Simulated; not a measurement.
# ScCr3, a composed functional: a self-consistent calculation at fixed positions

Program: an electronic-structure code (development build), plane waves with its own PAW datasets. The cell is a known structure type with other elements put in, at an estimated volume. It was generated, and needn't be a real material.

## Input

Lengths are in Å, energies in eV and positions fractional. Keys for the starting density, mixing and convergence are left out.

```yaml
crystal:
  lattice:
    - [0.0, 3.759508, 0.0]
    - [3.759508, 0.0, 0.0]
    - [1.879754, 1.879754, -4.179286]
  atoms:
    - { symbol: Sc, position: [0.5, 0.5, 0.0] }
    - { symbol: Cr, position: [0.0, 0.0, 0.0] }
    - { symbol: Cr, position: [0.75, 0.25, 0.5] }
    - { symbol: Cr, position: [0.25, 0.75, 0.5] }
kpoints:
  mp_grid: { grid: [3, 3, 3], shift: [0, 0, 0] }
magnetization:
  spin_polarized: false
scf:
  occupations: { method: fermi_dirac }
hamiltonian:
  pseudopotentials: { kind: paw }
  xc: { preset: r2scan0, exx: 0.299 }
basis:
  ecutwfc: 500
```

## Result

The hybrid ran on the mesh above. Its free energy and density were then corrected to a 5×5×4 mesh, by adding the change that an r2SCAN run showed between the two meshes.

- Free energy: -12273.5145 eV per cell, -3068.3786 eV per atom (its zero depends on the PAW datasets)
- Valence electrons: 53
- k-points at the start of the run: 6
- Spin: not polarised

Electrons near each atom are the smooth valence density's integral over a sphere (radii in Å: Sc 1.40, Cr 1.40). The spheres may overlap, only waves up to 11 Å⁻¹ are summed, and the values aren't ionic charges.

| Atom | Electrons |
|---|---|
| Sc 1 | 9.86 |
| Cr 2 | 13.41 |
| Cr 3 | 13.42 |
| Cr 4 | 13.42 |

Long-wave Fourier components of the smooth valence density, as its integral over the cell times exp(-iG·r), in electrons:

| h k l | d, Å | Re | Im |
|---|---|---|---|
| 0 0 1 | 4.179 | -3.20 | 0.00 |
| 0 1 0 | 3.429 | 3.16 | 0.00 |
| 0 1 1 | 3.429 | 3.16 | 0.00 |
| 1 0 0 | 3.429 | 3.16 | 0.00 |
| 1 0 1 | 3.429 | 3.16 | 0.00 |
| 1 1 1 | 2.658 | -2.92 | 0.00 |
| 1 -1 0 | 2.658 | -2.91 | 0.00 |
| 1 1 0 | 2.243 | 26.6 | 0.00 |
| 1 1 2 | 2.243 | 26.6 | 0.00 |
| 1 -1 1 | 2.243 | 26.6 | 0.00 |
| 1 -1 -1 | 2.243 | 26.6 | 0.00 |
| 0 1 2 | 2.239 | 2.65 | 0.00 |
| 0 1 -1 | 2.239 | 2.65 | 0.00 |
| 1 0 2 | 2.239 | 2.65 | 0.00 |

This state isn't known to be the ground state.
